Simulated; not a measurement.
# K4O6Pb4, r2SCAN: a self-consistent calculation at fixed positions

Program: an electronic-structure code (development build), plane waves with its own PAW datasets. The cell is a slab in vacuum. It was generated, and needn't be a real material.

## Input

Lengths are in Å, energies in eV and positions fractional. Keys for the starting density, mixing and convergence are left out.

```yaml
crystal:
  lattice:
    - [7.389532, 0.0, 0.0]
    - [-0.114949, -12.040084, 0.0]
    - [0.0, 0.0, 16.011835]
  atoms:
    - { symbol: K, position: [0.989043, 0.979744, 0.02894] }
    - { symbol: K, position: [0.323893, 0.213739, 0.101318] }
    - { symbol: K, position: [0.240423, 0.742573, 0.107169] }
    - { symbol: K, position: [0.663843, 0.030073, 0.204782] }
    - { symbol: O, position: [0.940291, 0.867265, 0.193358] }
    - { symbol: O, position: [0.679806, 0.107169, 0.038934] }
    - { symbol: O, position: [0.980143, 0.123574, 0.170562] }
    - { symbol: O, position: [0.946459, 0.586985, 0.150866] }
    - { symbol: O, position: [0.332064, 0.967089, 0.124514] }
    - { symbol: O, position: [0.603007, 0.250156, 0.210183] }
    - { symbol: Pb, position: [0.5072, 0.484597, 0.013143] }
    - { symbol: Pb, position: [0.495523, 0.984835, 7.5e-05] }
    - { symbol: Pb, position: [0.797607, 0.74215, 0.122908] }
    - { symbol: Pb, position: [0.817621, 0.2469, 0.106346] }
kpoints:
  mp_grid: { grid: [3, 2, 1], shift: [0.5, 0.5, 0.0] }
magnetization:
  spin_polarized: false
scf:
  occupations: { method: fermi_dirac }
  lower_state_search: "off"
hamiltonian:
  pseudopotentials: { kind: paw }
  xc: r2scan
basis:
  ecutwfc: 500
```

## Result

- Free energy: -57254.1329 eV per cell, -4089.5809 eV per atom (its zero depends on the PAW datasets)
- Energy extrapolated to zero smearing: -57253.9145 eV per cell
- Valence electrons: 128
- k-points at the start of the run: 3
- Spin: not polarised

Electrons near each atom are the smooth valence density's integral over a sphere (radii in Å: K 1.40, O 0.95, Pb 1.40). The spheres may overlap, only waves up to 11 Å⁻¹ are summed, and the values aren't ionic charges.

| Atom | Electrons |
|---|---|
| K 1 | 7.83 |
| K 2 | 7.82 |
| K 3 | 7.82 |
| K 4 | 7.87 |
| O 5 | 5.44 |
| O 6 | 5.63 |
| O 7 | 5.45 |
| O 8 | 5.40 |
| O 9 | 5.44 |
| O 10 | 5.41 |
| Pb 11 | 11.79 |
| Pb 12 | 12.02 |
| Pb 13 | 12.00 |
| Pb 14 | 11.97 |

Long-wave Fourier components of the smooth valence density, as its integral over the cell times exp(-iG·r), in electrons:

| h k l | d, Å | Re | Im |
|---|---|---|---|
| 0 0 1 | 16.012 | 92.1 | -67.3 |
| 0 1 0 | 12.040 | 31.7 | -5.66 |
| 0 1 1 | 9.623 | 17.6 | -20.7 |
| 0 1 -1 | 9.623 | 23.5 | 14.3 |
| 0 0 2 | 8.006 | 23.0 | -75.6 |
| 1 0 0 | 7.389 | -8.19 | 24.4 |
| 1 0 1 | 6.709 | 6.30 | 4.51 |
| 1 0 -1 | 6.709 | -28.9 | 20.9 |
| 0 1 2 | 6.667 | 0.82 | -15.9 |
| 0 1 -2 | 6.667 | 2.72 | 14.3 |
| 1 -1 0 | 6.325 | -6.67 | -8.86 |
| 1 1 0 | 6.271 | 8.41 | 16.2 |
| 0 2 0 | 6.020 | 2.87 | -10.4 |
| 1 -1 1 | 5.882 | -10.2 | -0.82 |

This state isn't known to be the ground state.
